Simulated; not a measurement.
# BaF6Cr, a composed functional: a self-consistent calculation at fixed positions

Program: an electronic-structure code (development build), plane waves with its own PAW datasets. The cell matches entry 1525278 of the Crystallography Open Database, at 0.976 times its volume per atom.

## Input

Lengths are in Å, energies in eV and positions fractional. Keys for the starting density, mixing and convergence are left out.

```yaml
crystal:
  lattice:
    - [3.63388, 2.09802, 2.359443]
    - [-3.63388, 2.09802, 2.359443]
    - [0.0, -4.19604, 2.359443]
  atoms:
    - { symbol: Ba, position: [0.5, 0.5, 0.5] }
    - { symbol: F, position: [0.26, 0.897, 0.26] }
    - { symbol: F, position: [0.26, 0.26, 0.897] }
    - { symbol: F, position: [0.897, 0.26, 0.26] }
    - { symbol: F, position: [0.74, 0.103, 0.74] }
    - { symbol: F, position: [0.103, 0.74, 0.74] }
    - { symbol: F, position: [0.74, 0.74, 0.103] }
    - { symbol: Cr, position: [0.0, 0.0, 0.0] }
kpoints:
  mp_grid: { grid: [4, 4, 4], shift: [0.0, 0.0, 0.0] }
magnetization:
  spin_polarized: false
scf:
  occupations: { method: cold, width: 0.0172 }
  lower_state_search: "off"
hamiltonian:
  pseudopotentials: { kind: paw }
  xc: { exchange: slater, correlation: lyp }
basis:
  ecutwfc: 420
```

## Result

- Free energy: -13728.8920 eV per cell, -1716.1115 eV per atom (its zero depends on the PAW datasets)
- Energy extrapolated to zero smearing: -13728.8919 eV per cell
- Valence electrons: 66
- k-points at the start of the run: 13
- Spin: not polarised

Electrons near each atom are the smooth valence density's integral over a sphere (radii in Å: Ba 1.40, F 0.96, Cr 1.40). The spheres may overlap, only waves up to 11 Å⁻¹ are summed, and the values aren't ionic charges.

| Atom | Electrons |
|---|---|
| Ba 1 | 7.29 |
| F 2 | 6.67 |
| F 3 | 6.67 |
| F 4 | 6.67 |
| F 5 | 6.67 |
| F 6 | 6.67 |
| F 7 | 6.67 |
| Cr 8 | 15.56 |

Long-wave Fourier components of the smooth valence density, as its integral over the cell times exp(-iG·r), in electrons:

| h k l | d, Å | Re | Im |
|---|---|---|---|
| 0 0 1 | 4.704 | 13.8 | 0.00 |
| 0 1 0 | 4.704 | 13.8 | 0.00 |
| 1 0 0 | 4.704 | 13.8 | 0.00 |
| 0 1 -1 | 3.634 | 11.1 | 0.00 |
| 1 0 -1 | 3.634 | 11.1 | 0.00 |
| 1 -1 0 | 3.634 | 11.1 | 0.00 |
| 0 1 1 | 3.085 | 14.1 | 0.00 |
| 1 1 0 | 3.085 | 14.1 | 0.00 |
| 1 0 1 | 3.085 | 14.1 | 0.00 |
| 1 1 -1 | 2.876 | 15.0 | 0.00 |
| 1 -1 1 | 2.876 | 15.0 | 0.00 |
| 1 -1 -1 | 2.876 | 15.0 | 0.00 |
| 1 1 1 | 2.359 | -18.3 | 0.00 |
| 0 0 2 | 2.352 | -6.21 | 0.00 |

This state isn't known to be the ground state.
